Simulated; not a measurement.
# N4S4Sr2C4, r2SCAN: a self-consistent calculation at fixed positions

Program: an electronic-structure code (development build), plane waves with its own PAW datasets. The cell is a known structure type with other elements put in, at an estimated volume, with no exact symmetry. It was generated, and needn't be a real material.

## Input

Lengths are in Å, energies in eV and positions fractional. Keys for the starting density, mixing and convergence are left out.

```yaml
crystal:
  lattice:
    - [4.87759063, 3.27655679, -0.01475031]
    - [4.86803698, -3.26235371, -0.00973507]
    - [0.20283041, 0.00646559, -8.04505222]
  atoms:
    - { symbol: "N", position: [0.71508, 0.159183, 0.448456] }
    - { symbol: "N", position: [0.83455, 0.28396, 0.044229] }
    - { symbol: "N", position: [0.264084, 0.834403, 0.54894] }
    - { symbol: "N", position: [0.148741, 0.738522, 0.940797] }
    - { symbol: S, position: [0.24993, 0.350409, 0.327677] }
    - { symbol: S, position: [0.660974, 0.746818, 0.175779] }
    - { symbol: S, position: [0.765026, 0.640085, 0.67533] }
    - { symbol: S, position: [0.346027, 0.245084, 0.82255] }
    - { symbol: Sr, position: [0.106343, 0.88882, 0.254433] }
    - { symbol: Sr, position: [0.909043, 0.088701, 0.759612] }
    - { symbol: C, position: [0.511031, 0.235576, 0.398092] }
    - { symbol: C, position: [0.752297, 0.479559, 0.098332] }
    - { symbol: C, position: [0.490631, 0.757017, 0.608356] }
    - { symbol: C, position: [0.238776, 0.519482, 0.893067] }
kpoints:
  mp_grid: { grid: [4, 4, 3], shift: [0.0, 0.0, 0.5] }
magnetization:
  spin_polarized: false
scf:
  occupations: { method: methfessel_paxton, width: 0.032 }
  lower_state_search: "off"
hamiltonian:
  pseudopotentials: { kind: paw }
  xc: r2scan
basis:
  ecutwfc: 500
```

## Result

- Free energy: -13285.8285 eV per cell, -948.9878 eV per atom (its zero depends on the PAW datasets)
- Energy extrapolated to zero smearing: -13285.8285 eV per cell
- Valence electrons: 80
- k-points at the start of the run: 26
- Spin: not polarised

Electrons near each atom are the smooth valence density's integral over a sphere (radii in Å: N 1.02, S 1.32, Sr 1.40, C 1.06). The spheres may overlap, only waves up to 11 Å⁻¹ are summed, and the values aren't ionic charges.

| Atom | Electrons |
|---|---|
| N 1 | 5.32 |
| N 2 | 5.42 |
| N 3 | 5.03 |
| N 4 | 5.20 |
| S 5 | 5.90 |
| S 6 | 5.79 |
| S 7 | 5.74 |
| S 8 | 5.74 |
| Sr 9 | 8.00 |
| Sr 10 | 8.03 |
| C 11 | 4.95 |
| C 12 | 5.00 |
| C 13 | 4.36 |
| C 14 | 4.59 |

Long-wave Fourier components of the smooth valence density, as the integral over the cell of the density times exp(-iG·r), in electrons:

| h k l | d, Å | Re | Im |
|---|---|---|---|
| 0 0 1 | 8.044 | 0.12 | 0.65 |
| 1 0 0 | 5.436 | 4.72 | -0.27 |
| 0 1 0 | 5.422 | 3.72 | 0.84 |
| 1 1 0 | 4.871 | 13.2 | 0.89 |
| 1 0 1 | 4.540 | 8.39 | 2.17 |
| 0 1 1 | 4.526 | -7.46 | 0.18 |
| 1 0 -1 | 4.470 | 8.67 | -0.09 |
| 0 1 -1 | 4.467 | -8.16 | -0.66 |
| 1 1 1 | 4.219 | 0.75 | -0.69 |
| 1 1 -1 | 4.116 | 0.22 | -1.31 |
| 0 0 2 | 4.022 | -4.86 | 1.90 |
| 1 -1 0 | 3.269 | -1.73 | -2.09 |
| 1 0 2 | 3.260 | 7.13 | 1.84 |
| 0 1 2 | 3.252 | 7.06 | 0.27 |

This state isn't known to be the ground state.
